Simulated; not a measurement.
# In4As2O6Cl4, r2SCAN: a self-consistent calculation at fixed positions

Program: an electronic-structure code (development build), plane waves with its own PAW datasets. The cell is a known structure type with other elements put in, at an estimated volume. It was generated, and needn't be a real material.

## Input

Lengths are in Å, energies in eV and positions fractional. Keys for the starting density, mixing and convergence are left out.

```yaml
crystal:
  lattice:
    - [6.281022, 0.0, 0.0]
    - [0.0, 5.413829, 0.0]
    - [-0.109658, 0.0, 9.105355]
  atoms:
    - { symbol: In, position: [0.28878, 0.25, 0.44178] }
    - { symbol: In, position: [0.71122, 0.75, 0.55822] }
    - { symbol: In, position: [0.52952, 0.25, 0.8391] }
    - { symbol: In, position: [0.47048, 0.75, 0.1609] }
    - { symbol: As, position: [0.7734, 0.25, 0.3127] }
    - { symbol: As, position: [0.2266, 0.75, 0.6873] }
    - { symbol: O, position: [0.7415, 0.25, 0.121] }
    - { symbol: O, position: [0.2585, 0.75, 0.879] }
    - { symbol: O, position: [0.5955, 0.0144, 0.3519] }
    - { symbol: O, position: [0.4045, 0.5144, 0.6481] }
    - { symbol: O, position: [0.4045, 0.9856, 0.6481] }
    - { symbol: O, position: [0.5955, 0.4856, 0.3519] }
    - { symbol: Cl, position: [0.2403, 0.25, 0.0987] }
    - { symbol: Cl, position: [0.7597, 0.75, 0.9013] }
    - { symbol: Cl, position: [0.8862, 0.25, 0.6587] }
    - { symbol: Cl, position: [0.1138, 0.75, 0.3413] }
kpoints:
  mp_grid: { grid: [3, 4, 2], shift: [0.5, 0.0, 0.5] }
magnetization:
  spin_polarized: false
scf:
  occupations: { method: fermi_dirac, width: 0.082 }
  lower_state_search: "off"
hamiltonian:
  pseudopotentials: { kind: paw }
  xc: r2scan
basis:
  ecutwfc: 500
```

## Result

- Free energy: -39922.3726 eV per cell, -2495.1483 eV per atom (its zero depends on the PAW datasets)
- Energy extrapolated to zero smearing: -39922.3192 eV per cell
- Valence electrons: 146
- k-points at the start of the run: 9
- Spin: not polarised

Electrons near each atom are the smooth valence density's integral over a sphere (radii in Å: In 1.40, As 1.40, O 0.95, Cl 1.28). The spheres may overlap, only waves up to 11 Å⁻¹ are summed, and the values aren't ionic charges.

| Atom | Electrons |
|---|---|
| In 1 | 11.07 |
| In 2 | 11.07 |
| In 3 | 11.00 |
| In 4 | 11.00 |
| As 5 | 15.58 |
| As 6 | 15.58 |
| O 7 | 5.63 |
| O 8 | 5.63 |
| O 9 | 5.75 |
| O 10 | 5.75 |
| O 11 | 5.75 |
| O 12 | 5.75 |
| Cl 13 | 6.10 |
| Cl 14 | 6.10 |
| Cl 15 | 6.17 |
| Cl 16 | 6.17 |

Long-wave Fourier components of the smooth valence density, as its integral over the cell times exp(-iG·r), in electrons:

| h k l | d, Å | Re | Im |
|---|---|---|---|
| 0 0 1 | 9.105 | -22.2 | 0.00 |
| 1 0 0 | 6.281 | -32.3 | 0.00 |
| 1 0 -1 | 5.199 | -18.7 | 0.00 |
| 1 0 1 | 5.141 | 16.6 | 0.00 |
| 0 1 1 | 4.653 | -19.4 | 0.00 |
| 0 1 -1 | 4.653 | 19.4 | 0.00 |
| 0 0 2 | 4.553 | -17.3 | 0.00 |
| 1 1 0 | 4.101 | 16.6 | 0.00 |
| 1 -1 0 | 4.101 | -16.6 | 0.00 |
| 1 1 -1 | 3.750 | 14.5 | 0.00 |
| 1 -1 -1 | 3.750 | -14.5 | 0.00 |
| 1 1 1 | 3.728 | -3.86 | 0.00 |
| 1 -1 1 | 3.728 | 3.86 | 0.00 |
| 1 0 -2 | 3.707 | 15.2 | 0.00 |

This state isn't known to be the ground state.
